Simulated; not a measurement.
# EuCl2Hf2Co4, PBE: a self-consistent calculation at fixed positions

Program: an electronic-structure code (development build), plane waves with its own PAW datasets. The cell is a stack of two films. It was generated, and needn't be a real material.

## Input

Lengths are in Å, energies in eV and positions fractional. Keys for the starting density, mixing and convergence are left out.

```yaml
crystal:
  lattice:
    - [4.932878, 0.013026, 0.028552]
    - [2.477719, 4.23658, 0.024003]
    - [0.049755, 0.019574, 8.570985]
  atoms:
    - { symbol: Eu, position: [0.248547, 0.446487, 0.224722] }
    - { symbol: Cl, position: [0.552397, 0.856224, 0.363043] }
    - { symbol: Cl, position: [0.884969, 0.132702, 0.095661] }
    - { symbol: Hf, position: [0.460979, 0.054159, 0.708111] }
    - { symbol: Hf, position: [0.809599, 0.31317, 0.598689] }
    - { symbol: Co, position: [0.135443, 0.66221, 0.635442] }
    - { symbol: Co, position: [0.015807, 0.032776, 0.905505] }
    - { symbol: Co, position: [0.52537, 0.474256, 0.869296] }
    - { symbol: Co, position: [0.957546, 0.516385, 0.871999] }
kpoints:
  mp_grid: { grid: [4, 4, 2], shift: [0.0, 0.5, 0.5] }
magnetization:
  spin_polarized: false
scf:
  occupations: { method: fermi_dirac }
  lower_state_search: "off"
hamiltonian:
  pseudopotentials: { kind: paw }
  xc: pbe
basis:
  ecutwfc: 420
```

## Result

- Free energy: -62865.9004 eV per cell, -6985.1000 eV per atom (its zero depends on the PAW datasets)
- Energy extrapolated to zero smearing: -62865.3075 eV per cell
- Valence electrons: 151
- k-points at the start of the run: 16
- Spin: not polarised

Electrons near each atom are the smooth valence density's integral over a sphere (radii in Å: Eu 1.40, Cl 1.28, Hf 1.40, Co 1.39). The spheres may overlap, only waves up to 11 Å⁻¹ are summed, and the values aren't ionic charges.

| Atom | Electrons |
|---|---|
| Eu 1 | 14.69 |
| Cl 2 | 6.21 |
| Cl 3 | 7.08 |
| Hf 4 | 24.04 |
| Hf 5 | 24.01 |
| Co 6 | 16.63 |
| Co 7 | 17.85 |
| Co 8 | 16.87 |
| Co 9 | 16.84 |

Long-wave Fourier components of the smooth valence density, as its integral over the cell times exp(-iG·r), in electrons:

| h k l | d, Å | Re | Im |
|---|---|---|---|
| 0 0 1 | 8.570 | 2.47 | 59.3 |
| 0 0 2 | 4.285 | -20.2 | -5.77 |
| 1 1 0 | 4.271 | 9.03 | 3.15 |
| 1 0 0 | 4.252 | 10.2 | 0.50 |
| 0 1 0 | 4.230 | -15.8 | -21.3 |
| 1 1 1 | 3.842 | 16.2 | 4.08 |
| 1 0 1 | 3.820 | -0.20 | -2.89 |
| 1 1 -1 | 3.804 | -1.25 | -4.67 |
| 0 1 1 | 3.800 | 4.99 | 2.51 |
| 1 0 -1 | 3.797 | 20.3 | -5.41 |
| 0 1 -1 | 3.786 | -9.90 | -2.28 |
| 1 1 2 | 3.044 | 38.9 | -17.5 |
| 1 0 2 | 3.030 | 19.9 | 18.9 |
| 0 1 2 | 3.017 | -10.8 | -6.59 |

This state isn't known to be the ground state.
